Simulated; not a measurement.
# Ni5Dy, a composed functional: a self-consistent calculation at fixed positions

Program: an electronic-structure code (development build), plane waves with its own PAW datasets. The cell is a known structure type with other elements put in, at an estimated volume. It was generated, and needn't be a real material.

## Input

Lengths are in Å, energies in eV and positions fractional. Keys for the starting density, mixing and convergence are left out.

```yaml
crystal:
  lattice:
    - [2.42531, 4.200756, 0.0]
    - [-2.42531, 4.200756, 0.0]
    - [0.0, 0.0, 3.883037]
  atoms:
    - { symbol: Ni, position: [0.5, 0.5, 0.5] }
    - { symbol: Ni, position: [0.5, 0.0, 0.5] }
    - { symbol: Ni, position: [0.0, 0.5, 0.5] }
    - { symbol: Ni, position: [0.3333, 0.3334, 0.0] }
    - { symbol: Ni, position: [0.6666, 0.6667, 0.0] }
    - { symbol: Dy, position: [0.0, 0.0, 0.0] }
kpoints:
  mp_grid: { grid: [4, 4, 5], shift: [0.0, 0.0, 0.0] }
magnetization:
  spin_polarized: false
scf:
  occupations: { method: cold, width: 0.0738 }
  lower_state_search: "off"
hamiltonian:
  pseudopotentials: { kind: paw }
  xc: { exchange: { rpw86: 0.24, pbe: 0.76 }, correlation: pbe }
basis:
  ecutwfc: 420
```

## Result

- Free energy: -39849.8054 eV per cell, -6641.6342 eV per atom (its zero depends on the PAW datasets)
- Energy extrapolated to zero smearing: -39849.7985 eV per cell
- Valence electrons: 110
- k-points at the start of the run: 21
- Spin: not polarised

Electrons near each atom are the smooth valence density's integral over a sphere (radii in Å: Ni 1.38, Dy 1.40). The spheres may overlap, only waves up to 11 Å⁻¹ are summed, and the values aren't ionic charges.

| Atom | Electrons |
|---|---|
| Ni 1 | 17.95 |
| Ni 2 | 17.94 |
| Ni 3 | 17.94 |
| Ni 4 | 17.93 |
| Ni 5 | 17.93 |
| Dy 6 | 17.94 |

Long-wave Fourier components of the smooth valence density, as its integral over the cell times exp(-iG·r), in electrons:

| h k l | d, Å | Re | Im |
|---|---|---|---|
| 0 1 0 | 4.201 | -15.6 | 0.00 |
| 1 0 0 | 4.201 | -15.6 | 0.00 |
| 1 1 0 | 4.201 | -15.5 | 0.00 |
| 0 0 1 | 3.883 | -0.23 | 0.00 |
| 0 1 1 | 2.851 | 12.2 | 0.00 |
| 0 1 -1 | 2.851 | 12.2 | 0.00 |
| 1 0 1 | 2.851 | 12.2 | 0.00 |
| 1 0 -1 | 2.851 | 12.2 | 0.00 |
| 1 1 1 | 2.851 | 12.2 | 0.00 |
| 1 1 -1 | 2.851 | 12.2 | 0.00 |
| 1 -1 0 | 2.425 | 22.6 | 0.02 |
| 1 2 0 | 2.425 | 22.6 | -0.01 |
| 2 1 0 | 2.425 | 22.6 | 0.01 |
| 0 2 0 | 2.100 | 30.8 | 0.01 |

A later search on this cell and these settings reached a state 9.8 meV per atom lower, so the state above isn't the ground state.
